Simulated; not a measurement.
# PbI3Hf, B3LYP: a self-consistent calculation at fixed positions

Program: an electronic-structure code (development build), plane waves with its own PAW datasets. The cell is a known structure type with other elements put in, at an estimated volume. It was generated, and needn't be a real material.

## Input

Lengths are in Å, energies in eV and positions fractional. Keys for the starting density, mixing and convergence are left out.

```yaml
crystal:
  lattice:
    - [6.398016, 0.0, 0.0]
    - [0.0, 6.398016, 0.0]
    - [0.0, 0.0, 6.398016]
  atoms:
    - { symbol: Pb, position: [0.5, 0.5, 0.5] }
    - { symbol: I, position: [0.0, 0.5, 0.5] }
    - { symbol: I, position: [0.5, 0.0, 0.5] }
    - { symbol: I, position: [0.5, 0.5, 0.0] }
    - { symbol: Hf, position: [0.0, 0.0, 0.0] }
kpoints:
  mp_grid: { grid: [2, 2, 2], shift: [0, 0, 0] }
magnetization:
  spin_polarized: false
scf:
  occupations: { method: fermi_dirac }
hamiltonian:
  pseudopotentials: { kind: paw }
  xc: b3lyp
basis:
  ecutwfc: 420
```

## Result

The hybrid ran on the mesh above. Its free energy and density were then corrected to a 3×3×3 mesh, by adding the change that a BLYP run showed between the two meshes.

- Free energy: -50237.7406 eV per cell, -10047.5481 eV per atom (its zero depends on the PAW datasets)
- Valence electrons: 91
- k-points at the start of the run: 4
- Spin: not polarised

Electrons near each atom are the smooth valence density's integral over a sphere (radii in Å: Pb 1.40, I 1.40, Hf 1.40). The spheres may overlap, only waves up to 11 Å⁻¹ are summed, and the values aren't ionic charges.

| Atom | Electrons |
|---|---|
| Pb 1 | 11.78 |
| I 2 | 15.11 |
| I 3 | 15.11 |
| I 4 | 15.11 |
| Hf 5 | 23.34 |

Long-wave Fourier components of the smooth valence density, as its integral over the cell times exp(-iG·r), in electrons:

| h k l | d, Å | Re | Im |
|---|---|---|---|
| 0 0 1 | 6.398 | -3.68 | 0.00 |
| 0 1 0 | 6.398 | -3.68 | 0.00 |
| 1 0 0 | 6.398 | -3.68 | 0.00 |
| 0 1 1 | 4.524 | 17.6 | 0.00 |
| 0 1 -1 | 4.524 | 17.6 | 0.00 |
| 1 0 1 | 4.524 | 17.6 | 0.00 |
| 1 0 -1 | 4.524 | 17.6 | 0.00 |
| 1 1 0 | 4.524 | 17.6 | 0.00 |
| 1 -1 0 | 4.524 | 17.6 | 0.00 |
| 1 1 1 | 3.694 | 45.9 | 0.00 |
| 1 1 -1 | 3.694 | 45.9 | 0.00 |
| 1 -1 1 | 3.694 | 45.9 | 0.00 |
| 1 -1 -1 | 3.694 | 45.9 | 0.00 |
| 0 0 2 | 3.199 | 57.9 | 0.00 |

This state isn't known to be the ground state.
